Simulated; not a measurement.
# O6Se2Ag6N2, PBE: a self-consistent calculation at fixed positions

Program: an electronic-structure code (development build), plane waves with its own PAW datasets. The cell is disordered. It was generated, and needn't be a real material.

## Input

Lengths are in Å, energies in eV and positions fractional. Keys for the starting density, mixing and convergence are left out.

```yaml
crystal:
  lattice:
    - [6.411038, 0.726547, 1.334046]
    - [-1.152928, 6.798192, -0.256515]
    - [0.550734, -1.128334, 5.559072]
  atoms:
    - { symbol: O, position: [0.430537, 0.203681, 0.50821] }
    - { symbol: O, position: [0.722826, 0.218396, 0.28751] }
    - { symbol: O, position: [0.413471, 0.478437, 0.745283] }
    - { symbol: O, position: [0.635459, 5.7e-05, 0.438414] }
    - { symbol: O, position: [0.383855, 0.863355, 0.391693] }
    - { symbol: O, position: [0.540031, 0.086358, 0.00339] }
    - { symbol: Se, position: [0.209012, 0.071126, 0.253563] }
    - { symbol: Se, position: [0.128402, 0.721809, 0.983104] }
    - { symbol: Ag, position: [0.048314, 0.330691, 0.036162] }
    - { symbol: Ag, position: [0.427531, 0.429203, 0.225494] }
    - { symbol: Ag, position: [0.012266, 0.943493, 0.690013] }
    - { symbol: Ag, position: [0.736076, 0.292413, 0.725739] }
    - { symbol: Ag, position: [0.777505, 0.66821, 0.376005] }
    - { symbol: Ag, position: [0.626626, 0.735409, 0.946326] }
    - { symbol: "N", position: [0.165772, 0.346275, 0.589807] }
    - { symbol: "N", position: [0.976293, 0.574167, 0.6484] }
kpoints:
  mp_grid: { grid: [3, 3, 4], shift: [0.5, 0.0, 0.5] }
magnetization:
  spin_polarized: false
scf:
  occupations: { method: fermi_dirac }
  lower_state_search: "off"
hamiltonian:
  pseudopotentials: { kind: paw }
  xc: pbe
basis:
  ecutwfc: 420
```

## Result

- Free energy: -60622.4977 eV per cell, -3788.9061 eV per atom (its zero depends on the PAW datasets)
- Energy extrapolated to zero smearing: -60622.2976 eV per cell
- Valence electrons: 192
- k-points at the start of the run: 18
- Spin: not polarised

Electrons near each atom are the smooth valence density's integral over a sphere (radii in Å: O 0.95, Se 1.40, Ag 1.40, N 1.02). The spheres may overlap, only waves up to 11 Å⁻¹ are summed, and the values aren't ionic charges.

| Atom | Electrons |
|---|---|
| O 1 | 5.31 |
| O 2 | 5.28 |
| O 3 | 5.31 |
| O 4 | 5.27 |
| O 5 | 5.32 |
| O 6 | 5.35 |
| Se 7 | 14.75 |
| Se 8 | 14.76 |
| Ag 9 | 17.90 |
| Ag 10 | 17.87 |
| Ag 11 | 17.89 |
| Ag 12 | 17.85 |
| Ag 13 | 17.87 |
| Ag 14 | 17.84 |
| N 15 | 4.35 |
| N 16 | 4.35 |

Long-wave Fourier components of the smooth valence density, as its integral over the cell times exp(-iG·r), in electrons:

| h k l | d, Å | Re | Im |
|---|---|---|---|
| 0 1 0 | 6.685 | -7.34 | -4.91 |
| 1 0 0 | 6.344 | 3.73 | 6.82 |
| 0 0 1 | 5.327 | 10.4 | -6.05 |
| 0 1 -1 | 4.761 | -9.49 | 2.44 |
| 1 0 1 | 4.740 | -12.8 | 7.27 |
| 1 1 0 | 4.615 | -0.32 | -3.34 |
| 1 -1 0 | 4.589 | 18.8 | -12.3 |
| 1 -1 1 | 4.317 | -12.8 | 7.67 |
| 0 1 1 | 3.750 | -15.6 | 8.74 |
| 1 0 -1 | 3.636 | 21.4 | -29.9 |
| 1 1 1 | 3.533 | -10.1 | 17.9 |
| 1 1 -1 | 3.445 | 7.52 | -30.8 |
| 0 2 0 | 3.343 | -20.6 | 8.56 |
| 0 2 -1 | 3.198 | -5.67 | 12.8 |

This state isn't known to be the ground state.
